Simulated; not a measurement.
# CdTiO3, PBE +U with spin-orbit coupling: a self-consistent calculation at fixed positions

Program: an electronic-structure code (development build), plane waves with its own PAW datasets. The cell is strained, with displaced atoms. It was generated, and needn't be a real material.

## Input

Lengths are in Å, energies in eV and positions fractional. Keys for the starting density, mixing and convergence are left out.

```yaml
crystal:
  lattice:
    - [3.734941, 0.005284, 0.031602]
    - [0.005284, 3.485125, -0.080218]
    - [0.031602, -0.080218, 3.819827]
  atoms:
    - { symbol: Cd, position: [0.024634, 0.99722, 0.983284] }
    - { symbol: Ti, position: [0.480965, 0.425388, 0.51004], spin: 1, spin_axis: [0.00827, -0.021, 0.99975] }
    - { symbol: O, position: [0.039886, 0.909311, 0.517093] }
    - { symbol: O, position: [0.477678, 0.006409, 0.999018] }
    - { symbol: O, position: [0.012829, 0.490532, 0.96093] }
kpoints:
  mp_grid: { grid: [5, 5, 5], shift: [0.0, 0.5, 0.0] }
magnetization:
  noncollinear: true
  spin_orbit: true
scf:
  occupations: { method: fermi_dirac, width: 0.0626 }
hamiltonian:
  pseudopotentials: { kind: paw_fr }
  xc: pbe
  hubbard:
    projectors: all-electron-ortho-atomic
    sites: [{ species: Ti, l: d, u_eff: 2.13 }]
basis:
  ecutwfc: 420
```

## Result

- Free energy: -12447.2579 eV per cell, -2489.4516 eV per atom (its zero depends on the PAW datasets)
- Energy extrapolated to zero smearing: -12447.2476 eV per cell
- Valence electrons: 50
- k-points at the start of the run: 125
- Spin: spinor wavefunctions
- Total spin moment of the cell: about (0.2, -1.5, 0.0) μB

Electrons near each atom are the smooth valence density's integral over a sphere (radii in Å: Cd 1.40, Ti 1.40, O 0.95). The spheres may overlap, only waves up to 11 Å⁻¹ are summed, and the values aren't ionic charges. The spin moments are the program's own, under a smooth weight round each atom that overlaps its neighbours', so an atom can show some of a neighbour's spin and they needn't add up to the total.

| Atom | Electrons | Spin moment (x, y, z), μB |
|---|---|---|
| Cd 1 | 21.72 | 0.00, 0.00, 0.00 |
| Ti 2 | 10.48 | 0.15, -1.26, 0.03 |
| O 3 | 5.83 | 0.00, -0.03, 0.00 |
| O 4 | 5.94 | 0.00, -0.02, 0.00 |
| O 5 | 6.04 | 0.00, -0.02, 0.00 |

Eigenvalues of the Hubbard occupation matrices (spin and orbital together):

- Ti 2 3d: 0.06 0.07 0.09 0.10 0.10 0.11 0.12 0.13 0.64 0.98

Long-wave Fourier components of the smooth valence density, as the integral over the cell of the density times exp(-iG·r), in electrons:

| h k l | d, Å | Re | Im |
|---|---|---|---|
| 0 0 1 | 3.817 | 11.7 | 3.93 |
| 1 0 0 | 3.735 | 11.6 | -5.69 |
| 0 1 0 | 3.483 | 11.6 | -1.24 |
| 1 0 1 | 2.692 | 15.0 | 1.34 |
| 1 0 -1 | 2.647 | 14.0 | -3.12 |
| 0 1 -1 | 2.631 | 14.5 | 0.26 |
| 1 1 0 | 2.551 | 12.7 | 2.87 |
| 1 -1 0 | 2.543 | 12.4 | -7.23 |
| 0 1 1 | 2.518 | 14.0 | 0.75 |
| 1 -1 1 | 2.160 | -3.52 | 3.18 |
| 1 1 -1 | 2.142 | -4.12 | -6.44 |
| 1 1 1 | 2.101 | -4.26 | -4.66 |
| 1 -1 -1 | 2.075 | -4.20 | 1.58 |
| 0 0 2 | 1.908 | 21.3 | 1.98 |

This state isn't known to be the ground state.
